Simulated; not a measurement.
# Si2Ir2Tb, r2SCAN: a self-consistent calculation at fixed positions

Program: an electronic-structure code (development build), plane waves with its own PAW datasets. The cell is disordered. It was generated, and needn't be a real material.

## Input

Lengths are in Å, energies in eV and positions fractional. Keys for the starting density, mixing and convergence are left out.

```yaml
crystal:
  lattice:
    - [4.211222, -0.236035, -0.322352]
    - [-0.497949, 5.020632, 0.010697]
    - [-0.633384, -1.59219, 4.162435]
  atoms:
    - { symbol: Si, position: [0.100942, 0.245785, 0.465933] }
    - { symbol: Si, position: [0.397958, 0.647112, 0.506124] }
    - { symbol: Ir, position: [0.196049, 0.00494, 0.874173], spin: 1.0 }
    - { symbol: Ir, position: [0.615895, 0.138901, 0.599616], spin: 1.0 }
    - { symbol: Tb, position: [0.756362, 0.692447, 0.096291], spin: -6.0 }
kpoints:
  mp_grid: { grid: [5, 4, 5], shift: [0.5, 0.0, 0.0] }
magnetization:
  spin_polarized: true
scf:
  occupations: { method: fermi_dirac }
  lower_state_search: "off"
hamiltonian:
  pseudopotentials: { kind: paw }
  xc: r2scan
basis:
  ecutwfc: 500
```

## Result

- Free energy: -35132.7344 eV per cell, -7026.5469 eV per atom (its zero depends on the PAW datasets)
- Energy extrapolated to zero smearing: -35132.6763 eV per cell
- Valence electrons: 61
- k-points at the start of the run: 51
- Spin: collinear
- Total spin moment of the cell: about -6.1 μB

Electrons near each atom are the smooth valence density's integral over a sphere (radii in Å: Si 1.40, Ir 1.40, Tb 1.40). The spheres may overlap, only waves up to 11 Å⁻¹ are summed, and the values aren't ionic charges. The spin moments are the program's own, from other spheres that don't overlap.

| Atom | Electrons | Spin moment, μB |
|---|---|---|
| Si 1 | 4.15 | 0.00 |
| Si 2 | 3.98 | 0.01 |
| Ir 3 | 16.16 | 0.00 |
| Ir 4 | 16.45 | 0.00 |
| Tb 5 | 16.97 | -5.99 |

Long-wave Fourier components of the smooth valence density, as the integral over the cell of the density times exp(-iG·r), in electrons:

| h k l | d, Å | Re | Im |
|---|---|---|---|
| 0 1 0 | 4.618 | 15.5 | 2.74 |
| 0 0 1 | 4.093 | 6.16 | 8.06 |
| 1 0 0 | 4.035 | -4.62 | 8.10 |
| 0 1 -1 | 3.872 | -13.1 | 2.20 |
| 1 -1 0 | 3.471 | 5.55 | -14.4 |
| 1 0 -1 | 3.342 | -0.36 | 1.36 |
| 1 1 -1 | 2.864 | -5.95 | -24.3 |
| 1 1 0 | 2.736 | -6.69 | -3.72 |
| 1 -1 1 | 2.728 | 21.7 | -18.3 |
| 0 1 1 | 2.613 | 8.25 | 24.4 |
| 1 -1 -1 | 2.573 | 11.9 | -0.80 |
| 1 0 1 | 2.559 | 15.3 | -3.06 |
| 0 2 -1 | 2.443 | 0.00 | -7.68 |
| 0 2 0 | 2.309 | -1.22 | -13.8 |

This state isn't known to be the ground state. An open f shell has many self-consistent states, and a run often ends in a higher one.
